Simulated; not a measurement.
# Sb2PbOs2, PBE: a self-consistent calculation at fixed positions

Program: an electronic-structure code (development build), plane waves with its own PAW datasets. The cell is a known structure type with other elements put in, then strained and with its atoms displaced. It was generated, and needn't be a real material.

## Input

Lengths are in Å, energies in eV and positions fractional. Keys for the starting density, mixing and convergence are left out.

```yaml
crystal:
  lattice:
    - [-0.017936, 4.616284, -0.025771]
    - [4.63862, -0.017936, 0.057279]
    - [2.243516, 2.329241, -5.355996]
  atoms:
    - { symbol: Sb, position: [0.340055, 0.392262, 0.241475] }
    - { symbol: Sb, position: [0.572877, 0.609395, 0.770572] }
    - { symbol: Pb, position: [0.970947, 0.012897, 0.948028] }
    - { symbol: Os, position: [0.771906, 0.225794, 0.488934] }
    - { symbol: Os, position: [0.267916, 0.785675, 0.495966] }
kpoints:
  mp_grid: { grid: [4, 4, 4], shift: [0.5, 0.5, 0.0] }
magnetization:
  spin_polarized: false
scf:
  occupations: { method: fermi_dirac }
  lower_state_search: "off"
hamiltonian:
  pseudopotentials: { kind: paw }
  xc: pbe
basis:
  ecutwfc: 420
```

## Result

- Free energy: -47640.3880 eV per cell, -9528.0776 eV per atom (its zero depends on the PAW datasets)
- Energy extrapolated to zero smearing: -47640.3318 eV per cell
- Valence electrons: 76
- k-points at the start of the run: 32
- Spin: not polarised

Electrons near each atom are the smooth valence density's integral over a sphere (radii in Å: Sb 1.40, Pb 1.40, Os 1.40). The spheres may overlap, only waves up to 11 Å⁻¹ are summed, and the values aren't ionic charges.

| Atom | Electrons |
|---|---|
| Sb 1 | 13.47 |
| Sb 2 | 13.37 |
| Pb 3 | 11.90 |
| Os 4 | 14.74 |
| Os 5 | 14.71 |

Long-wave Fourier components of the smooth valence density, as its integral over the cell times exp(-iG·r), in electrons:

| h k l | d, Å | Re | Im |
|---|---|---|---|
| 0 0 1 | 5.370 | -13.8 | 2.21 |
| 0 1 0 | 4.296 | -2.95 | -0.88 |
| 1 0 1 | 4.258 | -7.02 | 0.97 |
| 1 0 0 | 4.224 | -5.90 | -2.70 |
| 0 1 1 | 4.220 | -10.9 | 2.99 |
| 1 -1 0 | 3.284 | 6.70 | 9.12 |
| 1 1 1 | 3.259 | 6.48 | 9.92 |
| 0 1 -1 | 2.868 | 13.2 | -2.26 |
| 1 0 2 | 2.844 | 14.3 | 7.26 |
| 1 -1 1 | 2.834 | 24.9 | 3.66 |
| 1 0 -1 | 2.814 | 15.8 | 2.19 |
| 0 1 2 | 2.801 | 20.5 | 3.06 |
| 1 1 0 | 2.798 | 25.7 | -1.31 |
| 1 1 2 | 2.775 | 21.6 | 3.56 |

This state isn't known to be the ground state.
